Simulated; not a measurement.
# Pb6Th2, r2SCAN: a self-consistent calculation at fixed positions

Program: an electronic-structure code (development build), plane waves with its own PAW datasets. The cell is strained, with displaced atoms. It was generated, and needn't be a real material.

## Input

Lengths are in Å, energies in eV and positions fractional. Keys for the starting density, mixing and convergence are left out.

```yaml
crystal:
  lattice:
    - [4.873155, 0.043623, -4.870227]
    - [0.003709, 4.832335, -0.039915]
    - [4.922759, -0.036206, 4.91983]
  atoms:
    - { symbol: Pb, position: [0.261111, 0.524128, 0.756178] }
    - { symbol: Pb, position: [0.756093, 0.489827, 0.250167] }
    - { symbol: Pb, position: [0.999991, 0.972497, 0.500792] }
    - { symbol: Pb, position: [0.489072, 0.994608, 0.999752] }
    - { symbol: Pb, position: [0.244424, 0.476382, 0.227715] }
    - { symbol: Pb, position: [0.760818, 0.5143, 0.73948] }
    - { symbol: Th, position: [0.020677, 0.9998, 0.998973] }
    - { symbol: Th, position: [0.498707, 0.96841, 0.498923] }
kpoints:
  mp_grid: { grid: [3, 4, 3], shift: [0.5, 0.0, 0.5] }
magnetization:
  spin_polarized: false
scf:
  occupations: { method: fermi_dirac, width: 0.0238 }
  lower_state_search: "off"
hamiltonian:
  pseudopotentials: { kind: paw }
  xc: r2scan
basis:
  ecutwfc: 500
```

## Result

- Free energy: -98016.4656 eV per cell, -12252.0582 eV per atom (its zero depends on the PAW datasets)
- Energy extrapolated to zero smearing: -98016.4593 eV per cell
- Valence electrons: 108
- k-points at the start of the run: 19
- Spin: not polarised

Electrons near each atom are the smooth valence density's integral over a sphere (radii in Å: Pb 1.40, Th 1.40). The spheres may overlap, only waves up to 11 Å⁻¹ are summed, and the values aren't ionic charges.

| Atom | Electrons |
|---|---|
| Pb 1 | 12.14 |
| Pb 2 | 12.10 |
| Pb 3 | 12.11 |
| Pb 4 | 12.12 |
| Pb 5 | 12.14 |
| Pb 6 | 12.10 |
| Th 7 | 8.50 |
| Th 8 | 8.47 |

Long-wave Fourier components of the smooth valence density, as its integral over the cell times exp(-iG·r), in electrons:

| h k l | d, Å | Re | Im |
|---|---|---|---|
| 0 0 1 | 6.960 | 1.37 | 0.16 |
| 1 0 0 | 6.889 | 0.83 | -2.14 |
| 1 0 1 | 4.898 | -6.55 | -4.97 |
| 1 0 -1 | 4.894 | -6.81 | -3.62 |
| 0 1 0 | 4.832 | -6.66 | 4.00 |
| 0 1 -1 | 3.989 | 3.55 | -2.76 |
| 1 1 0 | 3.980 | -0.91 | -1.68 |
| 0 1 1 | 3.950 | -5.08 | -2.70 |
| 1 -1 0 | 3.932 | -0.54 | -1.61 |
| 0 0 2 | 3.480 | -7.15 | -2.79 |
| 1 1 -1 | 3.467 | -7.52 | -1.87 |
| 2 0 0 | 3.445 | -7.70 | 2.34 |
| 1 1 1 | 3.442 | -7.83 | 2.02 |
| 1 -1 1 | 3.437 | -7.64 | 1.14 |

This state isn't known to be the ground state.
